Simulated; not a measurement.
# Os4Te8, LDA with spin-orbit coupling: a self-consistent calculation at fixed positions

Program: an electronic-structure code (development build), plane waves with its own PAW datasets. The cell is strained, with displaced atoms. It was generated, and needn't be a real material.

## Input

Lengths are in Å, energies in eV and positions fractional. Keys for the starting density, mixing and convergence are left out.

```yaml
crystal:
  lattice:
    - [6.473569, 0.083909, -0.008673]
    - [0.083909, 6.484264, 0.003926]
    - [-0.008673, 0.003926, 6.353539]
  atoms:
    - { symbol: Os, position: [0.981221, 0.003496, 0.007708] }
    - { symbol: Os, position: [0.501924, 0.991669, 0.495323] }
    - { symbol: Os, position: [0.488933, 0.500642, 0.999084] }
    - { symbol: Os, position: [0.993876, 0.484555, 0.498634] }
    - { symbol: Te, position: [0.376492, 0.387298, 0.39977] }
    - { symbol: Te, position: [0.11525, 0.607512, 0.889371] }
    - { symbol: Te, position: [0.884107, 0.113624, 0.61701] }
    - { symbol: Te, position: [0.602369, 0.893633, 0.1271] }
    - { symbol: Te, position: [0.622609, 0.620536, 0.628291] }
    - { symbol: Te, position: [0.886914, 0.384904, 0.11051] }
    - { symbol: Te, position: [0.116082, 0.878447, 0.380965] }
    - { symbol: Te, position: [0.372789, 0.11431, 0.854516] }
kpoints:
  mp_grid: { grid: [3, 3, 3], shift: [0.0, 0.5, 0.0] }
magnetization:
  noncollinear: true
  spin_orbit: true
scf:
  occupations: { method: gaussian, width: 0.023 }
hamiltonian:
  pseudopotentials: { kind: paw_fr }
  xc: lda
basis:
  ecutwfc: 420
```

## Result

- Free energy: -99224.0415 eV per cell, -8268.6701 eV per atom (its zero depends on the PAW datasets)
- Energy extrapolated to zero smearing: -99224.0415 eV per cell
- Valence electrons: 192
- k-points at the start of the run: 14
- Spin: spinor wavefunctions, with every site's spin moment under 0.01 μB

Electrons near each atom are the smooth valence density's integral over a sphere (radii in Å: Os 1.40, Te 1.40). The spheres may overlap, only waves up to 11 Å⁻¹ are summed, and the values aren't ionic charges.

| Atom | Electrons |
|---|---|
| Os 1 | 14.92 |
| Os 2 | 15.07 |
| Os 3 | 14.88 |
| Os 4 | 14.96 |
| Te 5 | 14.28 |
| Te 6 | 14.35 |
| Te 7 | 14.32 |
| Te 8 | 14.32 |
| Te 9 | 14.31 |
| Te 10 | 14.36 |
| Te 11 | 14.29 |
| Te 12 | 14.28 |

Long-wave Fourier components of the smooth valence density, as its integral over the cell times exp(-iG·r), in electrons:

| h k l | d, Å | Re | Im |
|---|---|---|---|
| 0 1 0 | 6.483 | 0.03 | -0.92 |
| 1 0 0 | 6.472 | 0.89 | -0.44 |
| 0 0 1 | 6.354 | -1.79 | 1.60 |
| 1 1 0 | 4.641 | -2.13 | -0.98 |
| 0 1 1 | 4.540 | 0.32 | -0.80 |
| 1 0 -1 | 4.540 | 1.34 | 2.10 |
| 0 1 -1 | 4.535 | -3.86 | 2.22 |
| 1 0 1 | 4.528 | 2.12 | -0.89 |
| 1 -1 0 | 4.522 | -1.38 | 5.16 |
| 1 1 -1 | 3.749 | 8.49 | 2.71 |
| 1 1 1 | 3.746 | 10.8 | -0.11 |
| 1 -1 -1 | 3.689 | 4.50 | -1.65 |
| 1 -1 1 | 3.679 | 8.29 | 4.95 |
| 0 2 0 | 3.241 | 50.1 | 2.39 |

This state isn't known to be the ground state.
